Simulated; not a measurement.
# Sr4Br8, r2SCAN: a self-consistent calculation at fixed positions

Program: an electronic-structure code (development build), plane waves with its own PAW datasets. The cell is a known structure type with other elements put in, at an estimated volume. It was generated, and needn't be a real material.

## Input

Lengths are in Å, energies in eV and positions fractional. Keys for the starting density, mixing and convergence are left out.

```yaml
crystal:
  lattice:
    - [7.994109, 0.0, 0.0]
    - [0.0, 9.553761, 0.0]
    - [0.0, 0.0, 4.800727]
  atoms:
    - { symbol: Sr, position: [0.2504, 0.118, 0.25] }
    - { symbol: Sr, position: [0.7496, 0.882, 0.75] }
    - { symbol: Sr, position: [0.7504, 0.382, 0.25] }
    - { symbol: Sr, position: [0.2496, 0.618, 0.75] }
    - { symbol: Br, position: [0.356, 0.431, 0.25] }
    - { symbol: Br, position: [0.644, 0.569, 0.75] }
    - { symbol: Br, position: [0.856, 0.069, 0.25] }
    - { symbol: Br, position: [0.144, 0.931, 0.75] }
    - { symbol: Br, position: [0.027, 0.329, 0.75] }
    - { symbol: Br, position: [0.973, 0.671, 0.25] }
    - { symbol: Br, position: [0.527, 0.171, 0.75] }
    - { symbol: Br, position: [0.473, 0.829, 0.25] }
kpoints:
  mp_grid: { grid: [3, 2, 4], shift: [0.5, 0.0, 0.5] }
magnetization:
  spin_polarized: false
scf:
  occupations: { method: fermi_dirac }
  lower_state_search: "off"
hamiltonian:
  pseudopotentials: { kind: paw }
  xc: r2scan
basis:
  ecutwfc: 500
```

## Result

- Free energy: -36592.2198 eV per cell, -3049.3517 eV per atom (its zero depends on the PAW datasets)
- Energy extrapolated to zero smearing: -36592.2198 eV per cell
- Valence electrons: 96
- k-points at the start of the run: 8
- Spin: not polarised

Electrons near each atom are the smooth valence density's integral over a sphere (radii in Å: Sr 1.40, Br 1.40). The spheres may overlap, only waves up to 11 Å⁻¹ are summed, and the values aren't ionic charges.

| Atom | Electrons |
|---|---|
| Sr 1 | 7.93 |
| Sr 2 | 7.93 |
| Sr 3 | 7.93 |
| Sr 4 | 7.93 |
| Br 5 | 6.18 |
| Br 6 | 6.18 |
| Br 7 | 6.18 |
| Br 8 | 6.18 |
| Br 9 | 6.12 |
| Br 10 | 6.12 |
| Br 11 | 6.12 |
| Br 12 | 6.12 |

Long-wave Fourier components of the smooth valence density, as its integral over the cell times exp(-iG·r), in electrons:

| h k l | d, Å | Re | Im |
|---|---|---|---|
| 1 1 0 | 6.131 | 2.05 | 0.00 |
| 1 -1 0 | 6.131 | 2.05 | 0.00 |
| 0 2 0 | 4.777 | 4.57 | 0.00 |
| 0 1 1 | 4.290 | -8.54 | 0.00 |
| 0 1 -1 | 4.290 | 8.54 | 0.00 |
| 1 2 0 | 4.101 | -11.2 | 0.00 |
| 1 -2 0 | 4.101 | 11.2 | 0.00 |
| 2 0 0 | 3.997 | -11.8 | 0.00 |
| 1 1 1 | 3.780 | -6.63 | 0.00 |
| 1 1 -1 | 3.780 | 6.63 | 0.00 |
| 1 -1 1 | 3.780 | -6.63 | 0.00 |
| 1 -1 -1 | 3.780 | 6.63 | 0.00 |
| 2 1 0 | 3.687 | 2.03 | 0.00 |
| 2 -1 0 | 3.687 | -2.03 | 0.00 |

This state isn't known to be the ground state.
